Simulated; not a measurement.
# Ba2MnWO6, PBEsol: a self-consistent calculation at fixed positions

Program: an electronic-structure code (development build), plane waves with its own PAW datasets. The cell is a known structure type with other elements put in, at an estimated volume. It was generated, and needn't be a real material.

## Input

Lengths are in Å, energies in eV and positions fractional. Keys for the starting density, mixing and convergence are left out.

```yaml
crystal:
  lattice:
    - [0.0, 5.58147402, 0.0]
    - [5.58147402, 0.0, 0.0]
    - [2.79073651, 2.79073651, -4.33155532]
  atoms:
    - { symbol: Ba, position: [0.75, 0.25, 0.5] }
    - { symbol: Ba, position: [0.25, 0.75, 0.5] }
    - { symbol: Mn, position: [0.0, 0.0, 0.0] }
    - { symbol: W, position: [0.5, 0.5, 0.0] }
    - { symbol: O, position: [0.238, 0.272, 0.0] }
    - { symbol: O, position: [0.272, 0.762, 0.0] }
    - { symbol: O, position: [0.762, 0.728, 0.0] }
    - { symbol: O, position: [0.728, 0.238, 0.0] }
    - { symbol: O, position: [0.28, 0.28, 0.44] }
    - { symbol: O, position: [0.72, 0.72, 0.56] }
kpoints:
  mp_grid: { grid: [4, 4, 4], shift: [0.0, 0.0, 0.0] }
magnetization:
  spin_polarized: false
scf:
  occupations: { method: fermi_dirac }
  lower_state_search: "off"
hamiltonian:
  pseudopotentials: { kind: paw }
  xc: pbesol
basis:
  ecutwfc: 420
```

## Result

- Free energy: -29223.7751 eV per cell, -2922.3775 eV per atom (its zero depends on the PAW datasets)
- Energy extrapolated to zero smearing: -29223.6551 eV per cell
- Valence electrons: 85
- k-points at the start of the run: 14
- Spin: not polarised

Electrons near each atom are the smooth valence density's integral over a sphere (radii in Å: Ba 1.40, Mn 1.40, W 1.40, O 0.95). The spheres may overlap, only waves up to 11 Å⁻¹ are summed, and the values aren't ionic charges.

| Atom | Electrons |
|---|---|
| Ba 1 | 7.40 |
| Ba 2 | 7.40 |
| Mn 3 | 14.65 |
| W 4 | 13.55 |
| O 5 | 5.70 |
| O 6 | 5.70 |
| O 7 | 5.70 |
| O 8 | 5.70 |
| O 9 | 5.70 |
| O 10 | 5.70 |

Long-wave Fourier components of the smooth valence density, as the integral over the cell of the density times exp(-iG·r), in electrons:

| h k l | d, Å | Re | Im |
|---|---|---|---|
| 0 1 0 | 4.692 | -0.35 | 0.00 |
| 0 1 1 | 4.692 | -0.35 | 0.00 |
| 1 0 0 | 4.692 | -0.35 | 0.00 |
| 1 0 1 | 4.692 | -0.35 | 0.00 |
| 0 0 1 | 4.332 | 21.9 | 0.00 |
| 1 1 1 | 3.947 | 20.7 | 0.00 |
| 1 -1 0 | 3.947 | 20.7 | 0.00 |
| 1 1 0 | 2.917 | 15.2 | 0.00 |
| 1 1 2 | 2.917 | 15.2 | 0.00 |
| 1 -1 1 | 2.917 | 15.2 | 0.00 |
| 1 -1 -1 | 2.917 | 15.2 | 0.00 |
| 0 2 1 | 2.791 | 14.3 | 0.00 |
| 2 0 1 | 2.791 | 14.3 | 0.00 |
| 0 1 -1 | 2.565 | 7.23 | 0.00 |

This state isn't known to be the ground state. Spin polarisation was switched off, and a magnetic state may lie much lower.
